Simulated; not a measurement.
# F2O2Cl2Pb4, HSE06: a self-consistent calculation at fixed positions

Program: an electronic-structure code (development build), plane waves with its own PAW datasets. The cell is strained, with displaced atoms. It was generated, and needn't be a real material.

## Input

Lengths are in Å, energies in eV and positions fractional. Keys for the starting density, mixing and convergence are left out.

```yaml
crystal:
  lattice:
    - [-5.77938, 0.128397, 0.018305]
    - [0.127834, -5.712786, 0.182391]
    - [-0.083872, 2.656689, 6.139022]
  atoms:
    - { symbol: F, position: [0.522308, 0.277664, 0.508278] }
    - { symbol: F, position: [0.478012, 0.704266, 0.506163] }
    - { symbol: O, position: [0.011866, 0.285238, 0.520033] }
    - { symbol: O, position: [0.965672, 0.708255, 0.449758] }
    - { symbol: Cl, position: [0.776651, 0.233806, 0.020387] }
    - { symbol: Cl, position: [0.183866, 0.771796, 0.002022] }
    - { symbol: Pb, position: [0.812819, 0.89551, 0.315019] }
    - { symbol: Pb, position: [0.229204, 0.395944, 0.306771] }
    - { symbol: Pb, position: [0.742445, 0.584902, 0.73234] }
    - { symbol: Pb, position: [0.229897, 0.087139, 0.711402] }
kpoints:
  mp_grid: { grid: [2, 2, 2], shift: [0, 0, 0] }
magnetization:
  spin_polarized: false
scf:
  occupations: { method: fermi_dirac }
hamiltonian:
  pseudopotentials: { kind: paw }
  xc: hse06
basis:
  ecutwfc: 420
```

## Result

The hybrid ran on the mesh above. Its free energy and density were then corrected to a 3×4×3 mesh, by adding the change that a PBE run showed between the two meshes.

- Free energy: -52553.9618 eV per cell, -5255.3962 eV per atom (its zero depends on the PAW datasets)
- Valence electrons: 96
- k-points at the start of the run: 8
- Spin: not polarised

Electrons near each atom are the smooth valence density's integral over a sphere (radii in Å: F 0.96, O 0.95, Cl 1.28, Pb 1.40). The spheres may overlap, only waves up to 11 Å⁻¹ are summed, and the values aren't ionic charges.

| Atom | Electrons |
|---|---|
| F 1 | 6.75 |
| F 2 | 6.75 |
| O 3 | 5.69 |
| O 4 | 5.78 |
| Cl 5 | 6.21 |
| Cl 6 | 6.23 |
| Pb 7 | 12.24 |
| Pb 8 | 11.99 |
| Pb 9 | 11.82 |
| Pb 10 | 11.73 |

Long-wave Fourier components of the smooth valence density, as its integral over the cell times exp(-iG·r), in electrons:

| h k l | d, Å | Re | Im |
|---|---|---|---|
| 0 0 1 | 6.221 | -25.0 | -0.23 |
| 1 0 0 | 5.775 | 8.14 | 0.65 |
| 0 1 0 | 5.312 | -4.40 | -0.37 |
| 0 1 -1 | 5.060 | 3.71 | 0.94 |
| 1 0 1 | 4.250 | 2.78 | -4.79 |
| 1 0 -1 | 4.214 | 2.93 | 6.11 |
| 1 -1 0 | 3.986 | 15.3 | -3.59 |
| 1 -1 1 | 3.890 | 9.12 | -3.82 |
| 1 1 0 | 3.837 | -7.32 | -0.14 |
| 1 1 -1 | 3.727 | -19.1 | -2.07 |
| 0 1 1 | 3.461 | 6.25 | 0.69 |
| 0 1 -2 | 3.256 | 3.86 | 0.79 |
| 0 0 2 | 3.110 | 1.15 | 4.89 |
| 1 -1 -1 | 2.995 | -31.5 | -2.22 |

This state isn't known to be the ground state.
